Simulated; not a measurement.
# La2Se4V2O2, PBE: a self-consistent calculation at fixed positions

Program: an electronic-structure code (development build), plane waves with its own PAW datasets. The cell is strained, with displaced atoms. It was generated, and needn't be a real material.

## Input

Lengths are in Å, energies in eV and positions fractional. Keys for the starting density, mixing and convergence are left out.

```yaml
crystal:
  lattice:
    - [-0.010423, 3.842633, 0.008523]
    - [5.750046, -1.937025, 0.071669]
    - [-0.081694, -0.018581, -8.490153]
  atoms:
    - { symbol: La, position: [0.219284, 0.459769, 0.796943] }
    - { symbol: La, position: [0.778584, 0.539347, 0.196594] }
    - { symbol: Se, position: [0.950207, 0.90131, 0.805594] }
    - { symbol: Se, position: [0.032276, 0.10035, 0.193384] }
    - { symbol: Se, position: [0.637675, 0.282532, 0.527888] }
    - { symbol: Se, position: [0.346271, 0.719701, 0.461857] }
    - { symbol: V, position: [0.489395, 0.996389, 0.998614] }
    - { symbol: V, position: [0.995585, 0.999507, 0.504907] }
    - { symbol: O, position: [0.673951, 0.323773, 0.940781] }
    - { symbol: O, position: [0.326547, 0.67437, 0.056253] }
kpoints:
  mp_grid: { grid: [5, 3, 2], shift: [0.0, 0.0, 0.0] }
magnetization:
  spin_polarized: false
scf:
  occupations: { method: fermi_dirac }
  lower_state_search: "off"
hamiltonian:
  pseudopotentials: { kind: paw }
  xc: pbe
basis:
  ecutwfc: 420
```

## Result

- Free energy: -41349.1703 eV per cell, -4134.9170 eV per atom (its zero depends on the PAW datasets)
- Energy extrapolated to zero smearing: -41348.9555 eV per cell
- Valence electrons: 124
- k-points at the start of the run: 16
- Spin: not polarised

Electrons near each atom are the smooth valence density's integral over a sphere (radii in Å: La 1.40, Se 1.40, V 1.40, O 0.95). The spheres may overlap, only waves up to 11 Å⁻¹ are summed, and the values aren't ionic charges.

| Atom | Electrons |
|---|---|
| La 1 | 8.24 |
| La 2 | 8.25 |
| Se 3 | 15.19 |
| Se 4 | 15.16 |
| Se 5 | 15.17 |
| Se 6 | 15.18 |
| V 7 | 12.54 |
| V 8 | 12.14 |
| O 9 | 5.70 |
| O 10 | 5.72 |

Long-wave Fourier components of the smooth valence density, as its integral over the cell times exp(-iG·r), in electrons:

| h k l | d, Å | Re | Im |
|---|---|---|---|
| 0 0 1 | 8.488 | -2.51 | -0.23 |
| 0 1 0 | 5.744 | 19.5 | 0.12 |
| 0 1 -1 | 4.808 | 6.67 | -0.24 |
| 0 1 1 | 4.707 | 1.31 | 0.86 |
| 0 0 2 | 4.244 | 21.8 | 0.68 |
| 1 -1 0 | 3.650 | 1.57 | 0.31 |
| 1 0 0 | 3.638 | 6.12 | 0.20 |
| 0 1 -2 | 3.451 | 14.9 | 0.21 |
| 0 1 2 | 3.377 | -7.67 | -0.52 |
| 1 0 -1 | 3.358 | 3.80 | 0.12 |
| 1 -1 1 | 3.357 | 4.78 | 2.02 |
| 1 -1 -1 | 3.350 | -5.54 | -0.56 |
| 1 0 1 | 3.330 | -3.28 | 0.52 |
| 0 2 0 | 2.872 | 4.56 | 0.60 |

This state isn't known to be the ground state.
